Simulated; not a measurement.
# AuC3H9, r2SCAN: a self-consistent calculation at fixed positions

Program: an electronic-structure code (development build), plane waves with its own PAW datasets. The system is an isolated atom, molecule or cluster in a periodic box.

## Input

Lengths are in Å, energies in eV and positions fractional. Keys for the starting density, mixing and convergence are left out.

```yaml
crystal:
  lattice:
    - [15.041688, 0.0, 0.0]
    - [0.0, 15.041688, 0.0]
    - [0.0, 0.0, 15.041688]
  atoms:
    - { symbol: Au, position: [0.5, 0.5, 0.5] }
    - { symbol: C, position: [0.62241067, 0.5, 0.550288361] }
    - { symbol: H, position: [0.618536154, 0.5, 0.622649979] }
    - { symbol: H, position: [0.657527479, 0.44075881, 0.52773827] }
    - { symbol: H, position: [0.657527479, 0.55924119, 0.52773827] }
    - { symbol: C, position: [0.438794665, 0.60601075, 0.550288361] }
    - { symbol: H, position: [0.440731923, 0.60265532, 0.622649979] }
    - { symbol: H, position: [0.472540636, 0.666043394, 0.52773827] }
    - { symbol: H, position: [0.369931885, 0.606802204, 0.52773827] }
    - { symbol: C, position: [0.438794665, 0.39398925, 0.550288361] }
    - { symbol: H, position: [0.440731923, 0.39734468, 0.622649979] }
    - { symbol: H, position: [0.369931885, 0.393197796, 0.52773827] }
    - { symbol: H, position: [0.472540636, 0.333956606, 0.52773827] }
kpoints:
  mp_grid: { grid: [1, 1, 1], shift: [0.0, 0.0, 0.0] }
magnetization:
  spin_polarized: false
scf:
  occupations: { method: gaussian, width: 0.0232 }
  lower_state_search: "off"
hamiltonian:
  pseudopotentials: { kind: paw }
  xc: r2scan
basis:
  ecutwfc: 500
```

## Result

- Free energy: -14058.1389 eV per cell, -1081.3953 eV per atom (its zero depends on the PAW datasets)
- Energy extrapolated to zero smearing: -14058.1258 eV per cell
- Valence electrons: 40
- k-points at the start of the run: 1
- Spin: not polarised

Electrons near each atom are the smooth valence density's integral over a sphere (radii in Å: Au 1.40, C 1.06, H 0.66). The spheres may overlap, only waves up to 11 Å⁻¹ are summed, and the values aren't ionic charges.

| Atom | Electrons |
|---|---|
| Au 1 | 18.30 |
| C 2 | 4.48 |
| H 3 | 0.87 |
| H 4 | 0.87 |
| H 5 | 0.87 |
| C 6 | 4.48 |
| H 7 | 0.87 |
| H 8 | 0.87 |
| H 9 | 0.87 |
| C 10 | 4.48 |
| H 11 | 0.87 |
| H 12 | 0.87 |
| H 13 | 0.87 |

Long-wave Fourier components of the smooth valence density, as its integral over the cell times exp(-iG·r), in electrons:

| h k l | d, Å | Re | Im |
|---|---|---|---|
| 0 0 1 | 15.042 | -37.7 | 6.74 |
| 0 1 0 | 15.042 | -35.6 | 0.00 |
| 1 0 0 | 15.042 | -35.6 | -0.40 |
| 0 1 1 | 10.636 | 33.6 | -5.55 |
| 0 1 -1 | 10.636 | 33.6 | 5.55 |
| 1 0 1 | 10.636 | 33.7 | -5.18 |
| 1 0 -1 | 10.636 | 33.5 | 5.92 |
| 1 1 0 | 10.636 | 31.7 | -0.75 |
| 1 -1 0 | 10.636 | 31.7 | -0.75 |
| 1 1 1 | 8.684 | -29.8 | 5.19 |
| 1 1 -1 | 8.684 | -30.2 | -3.82 |
| 1 -1 1 | 8.684 | -29.8 | 5.19 |
| 1 -1 -1 | 8.684 | -30.2 | -3.82 |
| 0 0 2 | 7.521 | 31.7 | -11.3 |

This state isn't known to be the ground state.
